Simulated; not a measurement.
# Ni4B4Ga2, HSE06: a self-consistent calculation at fixed positions

Program: an electronic-structure code (development build), plane waves with its own PAW datasets. The cell is a known structure type with other elements put in, then strained and with its atoms displaced. It was generated, and needn't be a real material.

## Input

Lengths are in Å, energies in eV and positions fractional. Keys for the starting density, mixing and convergence are left out.

```yaml
crystal:
  lattice:
    - [2.706139, 2.216903, -0.039531]
    - [2.697476, -2.206378, -0.04919]
    - [0.154648, -0.020455, -9.426308]
  atoms:
    - { symbol: Ni, position: [0.204298, 0.197189, 0.998809] }
    - { symbol: Ni, position: [0.779328, 0.793583, 0.506382] }
    - { symbol: Ni, position: [0.795632, 0.772475, 0.00403] }
    - { symbol: Ni, position: [0.206484, 0.201016, 0.505455] }
    - { symbol: B, position: [0.30609, 0.701675, 0.428934] }
    - { symbol: B, position: [0.690331, 0.314913, 0.934886] }
    - { symbol: B, position: [0.680692, 0.298866, 0.56517] }
    - { symbol: B, position: [0.303374, 0.691871, 0.062151] }
    - { symbol: Ga, position: [0.209085, 0.810545, 0.742014] }
    - { symbol: Ga, position: [0.799416, 0.207183, 0.253575] }
kpoints:
  mp_grid: { grid: [4, 4, 1], shift: [0, 0, 0] }
magnetization:
  spin_polarized: false
scf:
  occupations: { method: fermi_dirac }
hamiltonian:
  pseudopotentials: { kind: paw }
  xc: hse06
basis:
  ecutwfc: 420
```

## Result

The hybrid ran on the mesh above. Its free energy and density were then corrected to a 5×5×2 mesh, by adding the change that a PBE run showed between the two meshes.

- Free energy: -31536.2810 eV per cell, -3153.6281 eV per atom (its zero depends on the PAW datasets)
- Valence electrons: 110
- k-points at the start of the run: 10
- Spin: not polarised

Electrons near each atom are the smooth valence density's integral over a sphere (radii in Å: Ni 1.38, B 1.15, Ga 1.40). The spheres may overlap, only waves up to 11 Å⁻¹ are summed, and the values aren't ionic charges.

| Atom | Electrons |
|---|---|
| Ni 1 | 19.16 |
| Ni 2 | 19.15 |
| Ni 3 | 19.17 |
| Ni 4 | 19.17 |
| B 5 | 3.16 |
| B 6 | 3.30 |
| B 7 | 3.43 |
| B 8 | 3.47 |
| Ga 9 | 11.74 |
| Ga 10 | 11.70 |

Long-wave Fourier components of the smooth valence density, as its integral over the cell times exp(-iG·r), in electrons:

| h k l | d, Å | Re | Im |
|---|---|---|---|
| 0 0 1 | 9.422 | -0.81 | 0.93 |
| 0 0 2 | 4.711 | 47.8 | -3.38 |
| 1 0 0 | 3.429 | 17.8 | 0.08 |
| 0 1 0 | 3.416 | 19.0 | 0.47 |
| 1 0 1 | 3.240 | 17.7 | -0.43 |
| 0 1 1 | 3.236 | -17.1 | 1.58 |
| 1 0 -1 | 3.204 | -14.6 | 0.32 |
| 0 1 -1 | 3.186 | 13.1 | -0.91 |
| 0 0 3 | 3.141 | 2.38 | 2.44 |
| 0 1 2 | 2.798 | 9.15 | 0.14 |
| 1 0 2 | 2.796 | 7.24 | -0.34 |
| 1 0 -2 | 2.750 | 7.49 | 1.00 |
| 0 1 -2 | 2.734 | 5.01 | 1.86 |
| 1 1 0 | 2.701 | -23.4 | -4.87 |

This state isn't known to be the ground state.
